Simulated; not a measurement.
# PtDy2Si4Ga6, a composed functional: a self-consistent calculation at fixed positions

Program: an electronic-structure code (development build), plane waves with its own PAW datasets. The cell is a crystal's, with a point defect. It was generated, and needn't be a real material.

## Input

Lengths are in Å, energies in eV and positions fractional. Keys for the starting density, mixing and convergence are left out.

```yaml
crystal:
  lattice:
    - [2.140151, 3.730968, 0.022873]
    - [-2.241963, 3.789749, -0.027169]
    - [0.237478, -2.516995, 17.358967]
  atoms:
    - { symbol: Pt, position: [0.998674, 0.012374, 0.993494] }
    - { symbol: Dy, position: [0.384098, 0.481078, 0.304112] }
    - { symbol: Dy, position: [0.445737, 0.631845, 0.691842] }
    - { symbol: Si, position: [0.193046, 0.095858, 0.41131] }
    - { symbol: Si, position: [0.953627, 0.817332, 0.586447] }
    - { symbol: Si, position: [0.794662, 0.732196, 0.198254] }
    - { symbol: Ga, position: [0.204592, 0.236524, 0.787753] }
    - { symbol: Ga, position: [0.830446, 0.832089, 0.445509] }
    - { symbol: Ga, position: [0.212683, 0.200529, 0.542259] }
    - { symbol: Si, position: [0.723253, 0.68812, 0.029411] }
    - { symbol: Ga, position: [0.261763, 0.38407, 0.965015] }
    - { symbol: Ga, position: [0.991065, 0.025416, 0.147894] }
    - { symbol: Ga, position: [0.941564, 0.97029, 0.843839] }
kpoints:
  mp_grid: { grid: [5, 5, 1], shift: [0.0, 0.0, 0.0] }
magnetization:
  spin_polarized: false
scf:
  occupations: { method: fermi_dirac }
  lower_state_search: standard
hamiltonian:
  pseudopotentials: { kind: paw }
  xc: { exchange: r2scan, correlation: pbe }
basis:
  ecutwfc: 500
```

## Result

- Free energy: -59053.8041 eV per cell, -4542.6003 eV per atom (its zero depends on the PAW datasets)
- Valence electrons: 152
- Spin: not polarised

Electrons near each atom are the smooth valence density's integral over a sphere (radii in Å: Pt 1.40, Dy 1.40, Si 1.40, Ga 1.40). The spheres may overlap, only waves up to 11 Å⁻¹ are summed, and the values aren't ionic charges.

| Atom | Electrons |
|---|---|
| Pt 1 | 17.24 |
| Dy 2 | 17.75 |
| Dy 3 | 17.84 |
| Si 4 | 3.52 |
| Si 5 | 3.46 |
| Si 6 | 3.36 |
| Ga 7 | 12.10 |
| Ga 8 | 12.10 |
| Ga 9 | 12.13 |
| Si 10 | 3.27 |
| Ga 11 | 12.19 |
| Ga 12 | 12.01 |
| Ga 13 | 11.93 |

Long-wave Fourier components of the smooth valence density, as its integral over the cell times exp(-iG·r), in electrons:

| h k l | d, Å | Re | Im |
|---|---|---|---|
| 0 0 1 | 17.354 | 8.44 | 10.9 |
| 0 0 2 | 8.677 | 4.16 | 9.36 |
| 0 0 3 | 5.785 | 11.1 | -1.88 |
| 0 0 4 | 4.338 | 22.1 | 2.11 |
| 0 1 0 | 3.814 | 11.7 | -5.25 |
| 0 1 -1 | 3.800 | 12.3 | -14.1 |
| 1 1 -1 | 3.750 | 3.54 | 9.42 |
| 1 0 0 | 3.737 | 20.1 | -28.9 |
| 1 1 0 | 3.720 | 20.8 | 14.6 |
| 1 0 -1 | 3.693 | 12.5 | 0.21 |
| 0 1 1 | 3.654 | 18.0 | -7.04 |
| 0 1 -2 | 3.619 | 17.8 | -3.93 |
| 1 0 1 | 3.614 | 33.8 | -0.91 |
| 1 1 -2 | 3.612 | 5.01 | 13.6 |

This state isn't known to be the ground state.
